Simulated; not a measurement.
# HoSe, PBE0: a self-consistent calculation at fixed positions

Program: an electronic-structure code (development build), plane waves with its own PAW datasets. The cell is a known structure type with other elements put in, at an estimated volume. It was generated, and needn't be a real material.

## Input

Lengths are in Å, energies in eV and positions fractional. Keys for the starting density, mixing and convergence are left out.

```yaml
crystal:
  lattice:
    - [0.0, 3.135926, 3.135926]
    - [3.135926, 0.0, 3.135926]
    - [3.135926, 3.135926, 0.0]
  atoms:
    - { symbol: Ho, position: [0.0, 0.0, 0.0] }
    - { symbol: Se, position: [0.5, 0.5, 0.5] }
kpoints:
  mp_grid: { grid: [3, 3, 3], shift: [0, 0, 0] }
magnetization:
  spin_polarized: false
scf:
  occupations: { method: fermi_dirac, width: 0.0167 }
hamiltonian:
  pseudopotentials: { kind: paw }
  xc: pbe0
basis:
  ecutwfc: 420
```

## Result

The hybrid ran on the mesh above. Its free energy and density were then corrected to a 5×5×5 mesh, by adding the change that a PBE run showed between the two meshes.

- Free energy: -16787.1170 eV per cell, -8393.5585 eV per atom (its zero depends on the PAW datasets)
- Valence electrons: 37
- Spin: not polarised

Electrons near each atom are the smooth valence density's integral over a sphere (radii in Å: Ho 1.40, Se 1.40). The spheres may overlap, only waves up to 11 Å⁻¹ are summed, and the values aren't ionic charges.

| Atom | Electrons |
|---|---|
| Ho 1 | 18.78 |
| Se 2 | 15.08 |

Long-wave Fourier components of the smooth valence density, as its integral over the cell times exp(-iG·r), in electrons:

| h k l | d, Å | Re | Im |
|---|---|---|---|
| 0 0 1 | 3.621 | 2.90 | 0.00 |
| 0 1 0 | 3.621 | 2.90 | 0.00 |
| 1 0 0 | 3.621 | 2.90 | 0.00 |
| 1 1 1 | 3.621 | 2.90 | 0.00 |
| 0 1 1 | 3.136 | 25.1 | 0.00 |
| 1 0 1 | 3.136 | 25.1 | 0.00 |
| 1 1 0 | 3.136 | 25.1 | 0.00 |
| 0 1 -1 | 2.217 | 19.1 | 0.00 |
| 1 0 -1 | 2.217 | 19.2 | 0.00 |
| 1 1 2 | 2.217 | 19.1 | 0.00 |
| 1 2 1 | 2.217 | 19.1 | 0.00 |
| 1 -1 0 | 2.217 | 19.2 | 0.00 |
| 2 1 1 | 2.217 | 19.2 | 0.00 |
| 0 1 2 | 1.891 | 1.59 | 0.00 |

A later search on this cell and these settings reached a state 296 meV per atom lower, so the state above isn't the ground state.
